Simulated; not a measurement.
# Zn3Bi, r2SCAN: a self-consistent calculation at fixed positions

Program: an electronic-structure code (development build), plane waves with its own PAW datasets. The cell is a known structure type with other elements put in, then strained and with its atoms displaced. It was generated, and needn't be a real material.

## Input

Lengths are in Å, energies in eV and positions fractional. Keys for the starting density, mixing and convergence are left out.

```yaml
crystal:
  lattice:
    - [4.194798, 0.008864, -0.012422]
    - [0.008864, 4.225376, -0.00478]
    - [-0.012422, -0.00478, 4.186987]
  atoms:
    - { symbol: Zn, position: [0.971937, 0.557414, 0.492312] }
    - { symbol: Zn, position: [0.470085, 0.974908, 0.508084] }
    - { symbol: Zn, position: [0.479691, 0.559427, 0.020099] }
    - { symbol: Bi, position: [0.000459, 0.003237, 0.988027] }
kpoints:
  mp_grid: { grid: [4, 4, 4], shift: [0.0, 0.0, 0.0] }
magnetization:
  spin_polarized: false
scf:
  occupations: { method: tetrahedron }
  lower_state_search: "off"
hamiltonian:
  pseudopotentials: { kind: paw }
  xc: r2scan
basis:
  ecutwfc: 500
```

## Result

- Free energy: -22386.5737 eV per cell, -5596.6434 eV per atom (its zero depends on the PAW datasets)
- Valence electrons: 51
- k-points at the start of the run: 36
- Spin: not polarised

Electrons near each atom are the smooth valence density's integral over a sphere (radii in Å: Zn 1.40, Bi 1.40). The spheres may overlap, only waves up to 11 Å⁻¹ are summed, and the values aren't ionic charges.

| Atom | Electrons |
|---|---|
| Zn 1 | 11.22 |
| Zn 2 | 11.26 |
| Zn 3 | 11.22 |
| Bi 4 | 12.99 |

Long-wave Fourier components of the smooth valence density, as its integral over the cell times exp(-iG·r), in electrons:

| h k l | d, Å | Re | Im |
|---|---|---|---|
| 0 1 0 | 4.225 | 1.90 | 8.40 |
| 1 0 0 | 4.195 | 0.79 | -1.39 |
| 0 0 1 | 4.187 | 0.60 | -0.43 |
| 1 1 0 | 2.983 | -0.13 | -3.57 |
| 0 1 -1 | 2.977 | -0.82 | -3.81 |
| 1 0 -1 | 2.972 | -0.46 | -1.81 |
| 0 1 1 | 2.971 | 0.13 | 0.96 |
| 1 -1 0 | 2.971 | -0.38 | -0.36 |
| 1 0 1 | 2.955 | -0.44 | -0.16 |
| 1 1 -1 | 2.436 | 27.4 | -0.33 |
| 1 -1 -1 | 2.426 | 25.9 | 8.08 |
| 1 1 1 | 2.423 | 27.2 | -1.24 |
| 1 -1 1 | 2.420 | 26.3 | 7.19 |
| 0 2 0 | 2.113 | 20.9 | -7.08 |

This state isn't known to be the ground state.
